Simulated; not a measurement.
# BaGd2NiO5, PBE: a self-consistent calculation at fixed positions

Program: an electronic-structure code (development build), plane waves with its own PAW datasets. The cell is strained, with displaced atoms. It was generated, and needn't be a real material.

## Input

Lengths are in Å, energies in eV and positions fractional. Keys for the starting density, mixing and convergence are left out.

```yaml
crystal:
  lattice:
    - [-0.019091, 5.538276, -0.053706]
    - [3.66489, -0.012402, -0.018044]
    - [1.850256, 2.815832, -5.642811]
  atoms:
    - { symbol: Ba, position: [0.005285, 0.022779, 0.984182] }
    - { symbol: Gd, position: [0.70566, 0.220459, 0.58855] }
    - { symbol: Gd, position: [0.279961, 0.79685, 0.399988] }
    - { symbol: Ni, position: [0.497244, 0.50852, 0.000575] }
    - { symbol: O, position: [0.101316, 0.344082, 0.302209] }
    - { symbol: O, position: [0.612258, 0.352533, 0.297222] }
    - { symbol: O, position: [0.892051, 0.661564, 0.704992] }
    - { symbol: O, position: [0.409459, 0.673005, 0.687855] }
    - { symbol: O, position: [0.492505, 0.99703, 0.010344] }
kpoints:
  mp_grid: { grid: [4, 5, 3], shift: [0.5, 0.0, 0.5] }
magnetization:
  spin_polarized: false
scf:
  occupations: { method: fermi_dirac }
  lower_state_search: "off"
hamiltonian:
  pseudopotentials: { kind: paw }
  xc: pbe
basis:
  ecutwfc: 420
```

## Result

- Free energy: -33286.2049 eV per cell, -3698.4672 eV per atom (its zero depends on the PAW datasets)
- Energy extrapolated to zero smearing: -33285.4892 eV per cell
- Valence electrons: 94
- k-points at the start of the run: 30
- Spin: not polarised

Electrons near each atom are the smooth valence density's integral over a sphere (radii in Å: Ba 1.40, Gd 1.40, Ni 1.38, O 0.95). The spheres may overlap, only waves up to 11 Å⁻¹ are summed, and the values aren't ionic charges.

| Atom | Electrons |
|---|---|
| Ba 1 | 7.45 |
| Gd 2 | 16.25 |
| Gd 3 | 16.23 |
| Ni 4 | 18.35 |
| O 5 | 5.72 |
| O 6 | 5.67 |
| O 7 | 5.71 |
| O 8 | 5.68 |
| O 9 | 5.83 |

Long-wave Fourier components of the smooth valence density, as its integral over the cell times exp(-iG·r), in electrons:

| h k l | d, Å | Re | Im |
|---|---|---|---|
| 0 0 1 | 5.606 | -3.02 | -0.71 |
| 1 0 1 | 5.003 | -24.9 | -0.68 |
| 1 0 0 | 4.928 | -21.7 | -0.25 |
| 0 1 1 | 3.494 | -9.28 | 0.70 |
| 0 1 0 | 3.473 | -10.1 | 0.46 |
| 1 0 2 | 3.126 | 2.49 | 3.06 |
| 1 0 -1 | 3.071 | 1.69 | -0.70 |
| 1 -1 0 | 3.066 | -8.76 | -0.89 |
| 1 1 1 | 3.046 | -8.80 | -1.40 |
| 0 0 2 | 2.803 | 14.1 | 0.17 |
| 2 0 1 | 2.769 | 22.3 | 3.70 |
| 1 1 2 | 2.698 | 26.0 | 0.77 |
| 1 -1 1 | 2.693 | 27.1 | 3.38 |
| 1 -1 -1 | 2.687 | 27.2 | 0.82 |

This state isn't known to be the ground state.
